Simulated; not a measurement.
# Dy4Ge4Al2, PBE: a self-consistent calculation at fixed positions

Program: an electronic-structure code (development build), plane waves with its own PAW datasets. The cell is strained, with displaced atoms. It was generated, and needn't be a real material.

## Input

Lengths are in Å, energies in eV and positions fractional. Keys for the starting density, mixing and convergence are left out.

```yaml
crystal:
  lattice:
    - [7.17729, 0.02865, -0.004841]
    - [0.02865, 7.16249, 0.121199]
    - [-0.002959, 0.074094, 4.282852]
  atoms:
    - { symbol: Dy, position: [0.206403, 0.65085, 0.498506], spin: 5.0 }
    - { symbol: Dy, position: [0.304624, 0.160089, 0.46743], spin: 5.0 }
    - { symbol: Dy, position: [0.835868, 0.345632, 0.495396], spin: 5.0 }
    - { symbol: Dy, position: [0.656728, 0.826224, 0.55156], spin: 5.0 }
    - { symbol: Ge, position: [0.608151, 0.071161, 0.956435], spin: 0.0 }
    - { symbol: Ge, position: [0.857878, 0.631622, 0.016407], spin: 0.0 }
    - { symbol: Ge, position: [0.391826, 0.899035, 0.085052], spin: 0.0 }
    - { symbol: Ge, position: [0.139346, 0.358791, 0.991483], spin: 0.0 }
    - { symbol: Al, position: [0.003639, 0.977245, 0.985466], spin: 0.0 }
    - { symbol: Al, position: [0.543599, 0.488953, 0.031991], spin: 0.0 }
kpoints:
  mp_grid: { grid: [3, 3, 4], shift: [0.0, 0.5, 0.0] }
magnetization:
  spin_polarized: true
scf:
  occupations: { method: fermi_dirac }
hamiltonian:
  pseudopotentials: { kind: paw }
  xc: pbe
basis:
  ecutwfc: 420
```

## Result

- Free energy: -60680.1774 eV per cell, -6068.0177 eV per atom (its zero depends on the PAW datasets)
- Energy extrapolated to zero smearing: -60679.8613 eV per cell
- Valence electrons: 142
- k-points at the start of the run: 19
- Spin: collinear
- Total spin moment of the cell: about 18.6 μB

Electrons near each atom are the smooth valence density's integral over a sphere (radii in Å: Dy 1.40, Ge 1.40, Al 1.40). The spheres may overlap, only waves up to 11 Å⁻¹ are summed, and the values aren't ionic charges. The spin moments are the program's own, from other spheres that don't overlap.

| Atom | Electrons | Spin moment, μB |
|---|---|---|
| Dy 1 | 17.80 | 4.62 |
| Dy 2 | 17.98 | 4.63 |
| Dy 3 | 17.83 | 4.63 |
| Dy 4 | 18.01 | 4.64 |
| Ge 5 | 13.50 | -0.01 |
| Ge 6 | 13.14 | -0.02 |
| Ge 7 | 13.59 | -0.01 |
| Ge 8 | 13.08 | -0.03 |
| Al 9 | 1.84 | -0.02 |
| Al 10 | 1.97 | -0.02 |

Long-wave Fourier components of the smooth valence density, as the integral over the cell of the density times exp(-iG·r), in electrons:

| h k l | d, Å | Re | Im |
|---|---|---|---|
| 1 0 0 | 7.177 | -5.59 | -3.14 |
| 0 1 0 | 7.159 | 2.39 | 2.28 |
| 1 1 0 | 5.089 | -44.5 | -9.41 |
| 1 -1 0 | 5.048 | -30.2 | 7.35 |
| 0 0 1 | 4.281 | -14.4 | -2.30 |
| 0 1 1 | 3.731 | 4.45 | 0.35 |
| 1 0 -1 | 3.679 | 9.70 | 4.25 |
| 1 0 1 | 3.674 | -11.0 | 4.60 |
| 0 1 -1 | 3.620 | 6.41 | 0.83 |
| 2 0 0 | 3.589 | -33.1 | 0.37 |
| 0 2 0 | 3.580 | -15.0 | 0.70 |
| 1 1 1 | 3.314 | -22.1 | 4.20 |
| 1 -1 -1 | 3.307 | 6.62 | -6.37 |
| 1 1 -1 | 3.239 | -5.86 | 6.70 |

This state isn't known to be the ground state. An open f shell has many self-consistent states, and a run often ends in a higher one.
